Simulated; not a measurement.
# Tm3Tl, BLYP: a self-consistent calculation at fixed positions

Program: an electronic-structure code (development build), plane waves with its own PAW datasets. The cell is a known structure type with other elements put in, then strained and with its atoms displaced. It was generated, and needn't be a real material.

## Input

Lengths are in Å, energies in eV and positions fractional. Keys for the starting density, mixing and convergence are left out.

```yaml
crystal:
  lattice:
    - [-0.054686, 3.711368, 3.824584]
    - [3.758504, -0.102955, 3.872853]
    - [3.685586, 3.686718, -0.030036]
  atoms:
    - { symbol: Tm, position: [0.256907, 0.215455, 0.312997] }
    - { symbol: Tm, position: [0.727561, 0.713215, 0.766706] }
    - { symbol: Tl, position: [0.007594, 0.054626, 0.978263] }
    - { symbol: Tm, position: [0.508847, 0.4887, 0.503066] }
kpoints:
  mp_grid: { grid: [4, 4, 4], shift: [0.0, 0.0, 0.0] }
magnetization:
  spin_polarized: false
scf:
  occupations: { method: methfessel_paxton, width: 0.0337 }
  lower_state_search: "off"
hamiltonian:
  pseudopotentials: { kind: paw }
  xc: blyp
basis:
  ecutwfc: 420
```

## Result

- Free energy: -50274.4423 eV per cell, -12568.6106 eV per atom (its zero depends on the PAW datasets)
- Energy extrapolated to zero smearing: -50274.4447 eV per cell
- Valence electrons: 82
- k-points at the start of the run: 36
- Spin: not polarised

Electrons near each atom are the smooth valence density's integral over a sphere (radii in Å: Tm 1.40, Tl 1.40). The spheres may overlap, only waves up to 11 Å⁻¹ are summed, and the values aren't ionic charges.

| Atom | Electrons |
|---|---|
| Tm 1 | 21.03 |
| Tm 2 | 21.00 |
| Tl 3 | 11.50 |
| Tm 4 | 21.06 |

Long-wave Fourier components of the smooth valence density, as its integral over the cell times exp(-iG·r), in electrons:

| h k l | d, Å | Re | Im |
|---|---|---|---|
| 0 1 0 | 4.460 | -10.0 | -4.64 |
| 1 0 0 | 4.386 | -12.7 | 0.43 |
| 0 0 1 | 4.344 | -14.6 | 3.00 |
| 1 1 1 | 4.299 | -0.42 | -2.09 |
| 1 1 0 | 3.863 | -8.28 | -12.7 |
| 1 0 1 | 3.748 | -7.48 | 6.33 |
| 0 1 1 | 3.748 | -8.88 | 0.08 |
| 0 1 -1 | 2.718 | 46.5 | 12.0 |
| 1 -1 0 | 2.696 | 49.6 | -5.27 |
| 1 2 1 | 2.696 | 47.6 | 4.59 |
| 1 0 -1 | 2.684 | 48.9 | 7.05 |
| 2 1 1 | 2.663 | 48.0 | -0.66 |
| 1 1 2 | 2.606 | 46.3 | -7.05 |
| 1 2 0 | 2.340 | -7.25 | -3.09 |

This state isn't known to be the ground state.
